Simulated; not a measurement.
# Cs2H6B6, r2SCAN: a self-consistent calculation at fixed positions

Program: an electronic-structure code (development build), plane waves with its own PAW datasets. The cell is a slab in vacuum. It was generated, and needn't be a real material.

## Input

Lengths are in Å, energies in eV and positions fractional. Keys for the starting density, mixing and convergence are left out.

```yaml
crystal:
  lattice:
    - [6.722203, 0.0, 0.0]
    - [-3.39964, -5.913962, 0.0]
    - [0.0, 0.0, 21.08396894]
  atoms:
    - { symbol: Cs, position: [0.66775, 0.323877, 0.43428269] }
    - { symbol: Cs, position: [0.00959, 0.991384, 0.57027227] }
    - { symbol: H, position: [0.168525, 0.850028, 0.43021279] }
    - { symbol: H, position: [0.152882, 0.317137, 0.4289112] }
    - { symbol: H, position: [0.518331, 0.494394, 0.56610702] }
    - { symbol: H, position: [0.503908, 0.019464, 0.56831283] }
    - { symbol: H, position: [0.987952, 0.489753, 0.56665351] }
    - { symbol: H, position: [0.679465, 0.848159, 0.43119315] }
    - { symbol: B, position: [0.066517, 0.907402, 0.40405923] }
    - { symbol: B, position: [0.077983, 0.16552, 0.4031499] }
    - { symbol: B, position: [0.592972, 0.424207, 0.5968501] }
    - { symbol: B, position: [0.581847, 0.153927, 0.59521702] }
    - { symbol: B, position: [0.847599, 0.42951, 0.59393846] }
    - { symbol: B, position: [0.825201, 0.908962, 0.4064103] }
kpoints:
  mp_grid: { grid: [3, 3, 1], shift: [0.0, 0.0, 0.0] }
magnetization:
  spin_polarized: false
scf:
  occupations: { method: fermi_dirac }
  lower_state_search: "off"
hamiltonian:
  pseudopotentials: { kind: paw }
  xc: r2scan
efield:
  axis: 3
  dipole_correction: true
basis:
  ecutwfc: 500
```

## Result

- Free energy: -12397.6901 eV per cell, -885.5493 eV per atom (its zero depends on the PAW datasets)
- Energy extrapolated to zero smearing: -12397.5102 eV per cell
- Valence electrons: 42
- k-points at the start of the run: 5
- Spin: not polarised

Electrons near each atom are the smooth valence density's integral over a sphere (radii in Å: Cs 1.40, H 0.66, B 1.15). The spheres may overlap, only waves up to 11 Å⁻¹ are summed, and the values aren't ionic charges.

| Atom | Electrons |
|---|---|
| Cs 1 | 6.68 |
| Cs 2 | 6.68 |
| H 3 | 0.85 |
| H 4 | 0.91 |
| H 5 | 0.88 |
| H 6 | 0.98 |
| H 7 | 0.95 |
| H 8 | 0.95 |
| B 9 | 3.26 |
| B 10 | 3.17 |
| B 11 | 3.15 |
| B 12 | 3.10 |
| B 13 | 3.21 |
| B 14 | 3.37 |

Long-wave Fourier components of the smooth valence density, as its integral over the cell times exp(-iG·r), in electrons:

| h k l | d, Å | Re | Im |
|---|---|---|---|
| 0 0 1 | 21.084 | -36.0 | 0.17 |
| 0 0 2 | 10.542 | 20.5 | -0.22 |
| 0 0 3 | 7.028 | -1.97 | 0.13 |
| 0 1 0 | 5.914 | 5.71 | -8.63 |
| 1 -1 0 | 5.861 | 4.98 | -9.74 |
| 1 0 0 | 5.828 | 5.77 | 9.45 |
| 0 1 1 | 5.694 | -4.16 | 5.76 |
| 0 1 -1 | 5.694 | -5.52 | 9.05 |
| 1 -1 1 | 5.646 | -2.72 | 6.87 |
| 1 -1 -1 | 5.646 | -5.58 | 9.82 |
| 1 0 1 | 5.617 | -5.50 | -9.59 |
| 1 0 -1 | 5.617 | -4.21 | -6.61 |
| 0 0 4 | 5.271 | -12.9 | 0.04 |
| 0 1 2 | 5.158 | 1.83 | -2.11 |

This state isn't known to be the ground state.
